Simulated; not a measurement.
# SrBi2O6, PBE0: a self-consistent calculation at fixed positions

Program: an electronic-structure code (development build), plane waves with its own PAW datasets. The cell is strained, with displaced atoms. It was generated, and needn't be a real material.

## Input

Lengths are in Å, energies in eV and positions fractional. Keys for the starting density, mixing and convergence are left out.

```yaml
crystal:
  lattice:
    - [2.813605, 4.931902, 0.000687]
    - [-2.685083, 4.8577, 0.008048]
    - [-0.007095, 0.004861, 5.14351]
  atoms:
    - { symbol: Sr, position: [0.00145, 0.000557, 0.992959] }
    - { symbol: Bi, position: [0.341844, 0.325778, 0.506066] }
    - { symbol: Bi, position: [0.670712, 0.666571, 0.507468] }
    - { symbol: O, position: [0.624563, 0.371166, 0.278006] }
    - { symbol: O, position: [0.994243, 0.631087, 0.278022] }
    - { symbol: O, position: [0.372245, 0.005642, 0.266071] }
    - { symbol: O, position: [0.002586, 0.371316, 0.721917] }
    - { symbol: O, position: [0.358792, 0.645635, 0.728267] }
    - { symbol: O, position: [0.629741, 0.99929, 0.732552] }
kpoints:
  mp_grid: { grid: [2, 2, 2], shift: [0, 0, 0] }
magnetization:
  spin_polarized: false
scf:
  occupations: { method: fermi_dirac, width: 0.0202 }
hamiltonian:
  pseudopotentials: { kind: paw }
  xc: pbe0
basis:
  ecutwfc: 420
```

## Result

The hybrid ran on the mesh above. Its free energy and density were then corrected to a 4×4×4 mesh, by adding the change that a PBE run showed between the two meshes.

- Free energy: -31741.0477 eV per cell, -3526.7831 eV per atom (its zero depends on the PAW datasets)
- Valence electrons: 76
- k-points at the start of the run: 8
- Spin: not polarised

Electrons near each atom are the smooth valence density's integral over a sphere (radii in Å: Sr 1.40, Bi 1.40, O 0.95). The spheres may overlap, only waves up to 11 Å⁻¹ are summed, and the values aren't ionic charges.

| Atom | Electrons |
|---|---|
| Sr 1 | 8.06 |
| Bi 2 | 13.09 |
| Bi 3 | 13.09 |
| O 4 | 5.68 |
| O 5 | 5.68 |
| O 6 | 5.67 |
| O 7 | 5.72 |
| O 8 | 5.67 |
| O 9 | 5.72 |

Long-wave Fourier components of the smooth valence density, as its integral over the cell times exp(-iG·r), in electrons:

| h k l | d, Å | Re | Im |
|---|---|---|---|
| 0 0 1 | 5.144 | -20.3 | 1.27 |
| 1 1 0 | 4.894 | -8.72 | 0.23 |
| 1 0 0 | 4.848 | -8.25 | 0.14 |
| 0 1 0 | 4.739 | -7.23 | 0.01 |
| 1 1 1 | 3.549 | 15.4 | -0.18 |
| 1 1 -1 | 3.542 | 14.8 | -0.33 |
| 1 0 -1 | 3.531 | 14.4 | -0.81 |
| 1 0 1 | 3.525 | 15.0 | -0.27 |
| 0 1 1 | 3.491 | 14.5 | 0.47 |
| 0 1 -1 | 3.480 | 15.6 | 0.09 |
| 2 1 0 | 2.839 | 6.37 | -1.30 |
| 1 2 0 | 2.773 | 6.63 | 0.60 |
| 1 -1 0 | 2.749 | 5.76 | -1.14 |
| 0 0 2 | 2.572 | -5.96 | -0.54 |

This state isn't known to be the ground state.
